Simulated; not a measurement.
# Sm4Si8Ru7Y, a composed functional: a self-consistent calculation at fixed positions

Program: an electronic-structure code (development build), plane waves with its own PAW datasets. The cell is a crystal's, with a point defect. It was generated, and needn't be a real material.

## Input

Lengths are in Å, energies in eV and positions fractional. Keys for the starting density, mixing and convergence are left out.

```yaml
crystal:
  lattice:
    - [2.086309, 2.116545, 4.825595]
    - [6.185424, -2.076263, -4.811251]
    - [2.08984, 6.3022, -4.806638]
  atoms:
    - { symbol: Sm, position: [0.003116, 0.997489, 0.993926] }
    - { symbol: Sm, position: [0.499834, 0.504901, 0.997042] }
    - { symbol: Sm, position: [0.747888, 0.244571, 0.505378] }
    - { symbol: Sm, position: [0.249741, 0.756223, 0.498586] }
    - { symbol: Si, position: [0.220533, 0.160645, 0.311638] }
    - { symbol: Si, position: [0.71965, 0.658388, 0.312947] }
    - { symbol: Si, position: [0.96138, 0.403232, 0.812198] }
    - { symbol: Si, position: [0.458924, 0.91093, 0.809622] }
    - { symbol: Si, position: [0.533362, 0.093166, 0.190848] }
    - { symbol: Si, position: [0.026789, 0.596398, 0.188023] }
    - { symbol: Si, position: [0.27909, 0.344967, 0.686386] }
    - { symbol: Si, position: [0.778526, 0.847684, 0.687986] }
    - { symbol: Ru, position: [0.189158, 0.065362, 0.625004] }
    - { symbol: Ru, position: [0.685571, 0.563038, 0.623943] }
    - { symbol: "Y", position: [0.93515, 0.311105, 0.121605] }
    - { symbol: Ru, position: [0.441104, 0.817561, 0.122345] }
    - { symbol: Ru, position: [0.556577, 0.188155, 0.875044] }
    - { symbol: Ru, position: [0.063589, 0.689334, 0.877441] }
    - { symbol: Ru, position: [0.307617, 0.433198, 0.371258] }
    - { symbol: Ru, position: [0.805785, 0.939894, 0.378327] }
kpoints:
  mp_grid: { grid: [4, 3, 3], shift: [0.5, 0.5, 0.0] }
magnetization:
  spin_polarized: false
scf:
  occupations: { method: gaussian, width: 0.0697 }
  lower_state_search: "off"
hamiltonian:
  pseudopotentials: { kind: paw }
  xc:
    exchange: { pbe: { weight: 1.0, kappa: 0.707, mu: 0.1669 } }
    correlation: pbe
basis:
  ecutwfc: 420
```

## Result

- Free energy: -82428.1494 eV per cell, -4121.4075 eV per atom (its zero depends on the PAW datasets)
- Energy extrapolated to zero smearing: -82427.9774 eV per cell
- Valence electrons: 219
- k-points at the start of the run: 18
- Spin: not polarised

Electrons near each atom are the smooth valence density's integral over a sphere (radii in Å: Sm 1.40, Si 1.40, Ru 1.40, Y 1.40). The spheres may overlap, only waves up to 11 Å⁻¹ are summed, and the values aren't ionic charges.

| Atom | Electrons |
|---|---|
| Sm 1 | 13.74 |
| Sm 2 | 13.74 |
| Sm 3 | 13.74 |
| Sm 4 | 13.70 |
| Si 5 | 4.00 |
| Si 6 | 3.88 |
| Si 7 | 3.97 |
| Si 8 | 4.02 |
| Si 9 | 4.02 |
| Si 10 | 3.93 |
| Si 11 | 3.92 |
| Si 12 | 3.89 |
| Ru 13 | 15.44 |
| Ru 14 | 15.38 |
| Y 15 | 9.77 |
| Ru 16 | 15.38 |
| Ru 17 | 15.46 |
| Ru 18 | 15.43 |
| Ru 19 | 15.42 |
| Ru 20 | 15.44 |

Long-wave Fourier components of the smooth valence density, as its integral over the cell times exp(-iG·r), in electrons:

| h k l | d, Å | Re | Im |
|---|---|---|---|
| 0 0 1 | 7.691 | -3.28 | 4.79 |
| 0 1 0 | 7.258 | 3.87 | 4.24 |
| 0 1 1 | 6.433 | 3.81 | 3.38 |
| 1 0 0 | 5.369 | -5.59 | -2.35 |
| 1 -1 0 | 5.110 | 3.33 | -3.77 |
| 1 -1 -1 | 4.819 | -50.7 | -1.75 |
| 0 1 -1 | 4.583 | -3.03 | 5.10 |
| 1 0 -1 | 4.420 | -1.63 | -5.40 |
| 1 0 1 | 4.385 | -4.35 | 1.24 |
| 0 1 2 | 3.979 | 5.09 | 0.00 |
| 1 -1 1 | 3.854 | 32.4 | -4.63 |
| 0 0 2 | 3.846 | 33.0 | 5.50 |
| 1 1 0 | 3.805 | 30.1 | 4.52 |
| 0 2 1 | 3.796 | 32.2 | -4.61 |

This state isn't known to be the ground state.
